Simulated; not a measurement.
# Ca2Al2F2, PBE: a self-consistent calculation at fixed positions

Program: an electronic-structure code (development build), plane waves with its own PAW datasets. The cell is a known structure type with other elements put in, then strained and with its atoms displaced. It was generated, and needn't be a real material.

## Input

Lengths are in Å, energies in eV and positions fractional. Keys for the starting density, mixing and convergence are left out.

```yaml
crystal:
  lattice:
    - [3.737358, 0.002042, -0.027032]
    - [0.002042, 3.550368, -0.020496]
    - [-0.047331, -0.035887, 6.109043]
  atoms:
    - { symbol: Ca, position: [0.249821, 0.236007, 0.183919] }
    - { symbol: Ca, position: [0.729712, 0.749809, 0.793438] }
    - { symbol: Al, position: [0.253993, 0.238895, 0.637875] }
    - { symbol: Al, position: [0.740932, 0.751014, 0.337993] }
    - { symbol: F, position: [0.762835, 0.255033, 0.010245] }
    - { symbol: F, position: [0.258065, 0.753405, 0.983115] }
kpoints:
  mp_grid: { grid: [5, 5, 3], shift: [0.5, 0.0, 0.0] }
magnetization:
  spin_polarized: false
scf:
  occupations: { method: fermi_dirac }
  lower_state_search: "off"
hamiltonian:
  pseudopotentials: { kind: paw }
  xc: pbe
basis:
  ecutwfc: 420
```

## Result

- Free energy: -6325.0326 eV per cell, -1054.1721 eV per atom (its zero depends on the PAW datasets)
- Energy extrapolated to zero smearing: -6324.9872 eV per cell
- Valence electrons: 40
- k-points at the start of the run: 38
- Spin: not polarised

Electrons near each atom are the smooth valence density's integral over a sphere (radii in Å: Ca 1.40, Al 1.40, F 0.96). The spheres may overlap, only waves up to 11 Å⁻¹ are summed, and the values aren't ionic charges.

| Atom | Electrons |
|---|---|
| Ca 1 | 9.13 |
| Ca 2 | 9.03 |
| Al 3 | 2.17 |
| Al 4 | 2.15 |
| F 5 | 6.81 |
| F 6 | 6.81 |

Long-wave Fourier components of the smooth valence density, as its integral over the cell times exp(-iG·r), in electrons:

| h k l | d, Å | Re | Im |
|---|---|---|---|
| 0 0 1 | 6.108 | 16.3 | 0.50 |
| 1 0 0 | 3.737 | -0.77 | -0.09 |
| 0 1 0 | 3.550 | 0.58 | 0.01 |
| 1 0 -1 | 3.209 | 9.16 | 0.07 |
| 1 0 1 | 3.167 | -9.08 | -1.52 |
| 0 1 -1 | 3.085 | 10.9 | -0.29 |
| 0 0 2 | 3.054 | 1.72 | -0.85 |
| 0 1 1 | 3.054 | -10.6 | -1.14 |
| 1 1 0 | 2.575 | -0.12 | -1.99 |
| 1 -1 0 | 2.573 | 0.08 | 0.57 |
| 1 1 -1 | 2.389 | 6.10 | -1.20 |
| 1 0 -2 | 2.382 | 4.89 | -0.33 |
| 1 -1 -1 | 2.373 | -5.40 | 0.37 |
| 1 -1 1 | 2.369 | -7.14 | 0.37 |

This state isn't known to be the ground state.
